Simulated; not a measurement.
# Dy2Ge2Au2, r2SCAN: a self-consistent calculation at fixed positions

Program: an electronic-structure code (development build), plane waves with its own PAW datasets. The cell is a known structure type with other elements put in, at an estimated volume. It was generated, and needn't be a real material.

## Input

Lengths are in Å, energies in eV and positions fractional. Keys for the starting density, mixing and convergence are left out.

```yaml
crystal:
  lattice:
    - [3.782512, 0.0, 0.0]
    - [0.0, 3.782512, 0.0]
    - [0.0, 0.0, 8.39188]
  atoms:
    - { symbol: Dy, position: [0.25, 0.25, 0.24875] }
    - { symbol: Dy, position: [0.75, 0.75, 0.75125] }
    - { symbol: Ge, position: [0.75, 0.25, 0.0] }
    - { symbol: Ge, position: [0.25, 0.75, 0.0] }
    - { symbol: Au, position: [0.25, 0.25, 0.61556] }
    - { symbol: Au, position: [0.75, 0.75, 0.38444] }
kpoints:
  mp_grid: { grid: [5, 5, 2], shift: [0.0, 0.0, 0.5] }
magnetization:
  spin_polarized: false
scf:
  occupations: { method: fermi_dirac }
  lower_state_search: standard
hamiltonian:
  pseudopotentials: { kind: paw }
  xc: r2scan
basis:
  ecutwfc: 500
```

## Result

- Free energy: -56162.2224 eV per cell, -9360.3704 eV per atom (its zero depends on the PAW datasets)
- Energy extrapolated to zero smearing: -56161.9531 eV per cell
- Valence electrons: 106
- k-points at the start of the run: 25 (the crystal's symmetry wasn't imposed)
- Spin: not polarised

Electrons near each atom are the smooth valence density's integral over a sphere (radii in Å: Dy 1.40, Ge 1.40, Au 1.40). The spheres may overlap, only waves up to 11 Å⁻¹ are summed, and the values aren't ionic charges.

| Atom | Electrons |
|---|---|
| Dy 1 | 18.02 |
| Dy 2 | 18.02 |
| Ge 3 | 13.24 |
| Ge 4 | 13.22 |
| Au 5 | 17.96 |
| Au 6 | 17.96 |

Long-wave Fourier components of the smooth valence density, as its integral over the cell times exp(-iG·r), in electrons:

| h k l | d, Å | Re | Im |
|---|---|---|---|
| 0 0 1 | 8.392 | 0.22 | 0.00 |
| 0 0 2 | 4.196 | -4.52 | 0.00 |
| 0 1 1 | 3.448 | -10.2 | -0.01 |
| 0 1 -1 | 3.448 | 10.2 | -0.01 |
| 1 0 1 | 3.448 | -10.2 | 0.01 |
| 1 0 -1 | 3.448 | 10.2 | 0.01 |
| 0 1 2 | 2.809 | -22.4 | -0.01 |
| 0 1 -2 | 2.809 | 22.4 | -0.01 |
| 1 0 2 | 2.809 | -22.4 | 0.01 |
| 1 0 -2 | 2.809 | 22.4 | 0.01 |
| 0 0 3 | 2.797 | 30.3 | 0.00 |
| 1 1 0 | 2.675 | -26.0 | 0.00 |
| 1 -1 0 | 2.675 | 26.0 | 0.00 |
| 1 1 1 | 2.548 | 32.2 | 0.00 |

This state isn't known to be the ground state.
